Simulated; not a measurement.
# Se2Br6O8, r2SCAN: a self-consistent calculation at fixed positions

Program: an electronic-structure code (development build), plane waves with its own PAW datasets. The cell is a known structure type with other elements put in, then strained and with its atoms displaced. It was generated, and needn't be a real material.

## Input

Lengths are in Å, energies in eV and positions fractional. Keys for the starting density, mixing and convergence are left out.

```yaml
crystal:
  lattice:
    - [-0.006791, 5.229202, 3.672899]
    - [-0.0511, -5.20952, 3.6445]
    - [7.288718, 0.020883, -3.716621]
  atoms:
    - { symbol: Se, position: [0.09745, 0.126252, 0.248507] }
    - { symbol: Se, position: [0.844935, 0.896992, 0.746626] }
    - { symbol: Br, position: [0.636221, 0.614831, 0.231357] }
    - { symbol: Br, position: [0.373923, 0.390352, 0.780377] }
    - { symbol: Br, position: [0.52456, 0.027939, 0.010535] }
    - { symbol: Br, position: [0.045879, 0.499512, 0.022047] }
    - { symbol: Br, position: [0.759365, 0.285928, 0.508277] }
    - { symbol: Br, position: [0.254337, 0.761999, 0.497003] }
    - { symbol: O, position: [0.712174, 0.689667, 0.997292] }
    - { symbol: O, position: [0.225017, 0.215881, 0.960043] }
    - { symbol: O, position: [0.497012, 0.462779, 0.488277] }
    - { symbol: O, position: [0.03292, 0.011739, 0.509058] }
    - { symbol: O, position: [0.355019, 0.966066, 0.250299] }
    - { symbol: O, position: [0.63055, 0.021416, 0.728395] }
    - { symbol: O, position: [0.927681, 0.389614, 0.284275] }
    - { symbol: O, position: [0.090408, 0.686168, 0.741751] }
kpoints:
  mp_grid: { grid: [3, 4, 3], shift: [0.5, 0.0, 0.0] }
magnetization:
  spin_polarized: false
scf:
  occupations: { method: fermi_dirac }
  lower_state_search: "off"
hamiltonian:
  pseudopotentials: { kind: paw }
  xc: r2scan
basis:
  ecutwfc: 500
```

## Result

- Free energy: -32224.9609 eV per cell, -2014.0601 eV per atom (its zero depends on the PAW datasets)
- Energy extrapolated to zero smearing: -32224.7260 eV per cell
- Valence electrons: 122
- k-points at the start of the run: 19
- Spin: not polarised

Electrons near each atom are the smooth valence density's integral over a sphere (radii in Å: Se 1.40, Br 1.40, O 0.95). The spheres may overlap, only waves up to 11 Å⁻¹ are summed, and the values aren't ionic charges.

| Atom | Electrons |
|---|---|
| Se 1 | 14.38 |
| Se 2 | 14.87 |
| Br 3 | 5.80 |
| Br 4 | 5.77 |
| Br 5 | 5.73 |
| Br 6 | 5.74 |
| Br 7 | 5.68 |
| Br 8 | 5.69 |
| O 9 | 5.31 |
| O 10 | 5.28 |
| O 11 | 5.28 |
| O 12 | 5.27 |
| O 13 | 5.29 |
| O 14 | 5.52 |
| O 15 | 5.30 |
| O 16 | 5.27 |

Long-wave Fourier components of the smooth valence density, as its integral over the cell times exp(-iG·r), in electrons:

| h k l | d, Å | Re | Im |
|---|---|---|---|
| 0 0 1 | 7.259 | -0.79 | 0.36 |
| 1 0 -1 | 5.567 | 11.3 | 2.81 |
| 0 1 -1 | 5.561 | 15.1 | -3.92 |
| 1 0 0 | 5.535 | 13.8 | 0.82 |
| 0 1 0 | 5.492 | 15.5 | -2.09 |
| 1 -1 0 | 5.219 | 19.5 | 2.10 |
| 1 -1 1 | 4.255 | -2.09 | 4.21 |
| 1 -1 -1 | 4.221 | 7.72 | 0.22 |
| 0 1 -2 | 3.794 | -22.7 | 1.06 |
| 1 0 -2 | 3.784 | -18.2 | -3.28 |
| 1 0 1 | 3.754 | -15.3 | -3.58 |
| 0 1 1 | 3.728 | -16.7 | 4.68 |
| 1 1 -1 | 3.658 | 16.5 | -0.14 |
| 0 0 2 | 3.629 | -16.4 | 0.90 |

This state isn't known to be the ground state.
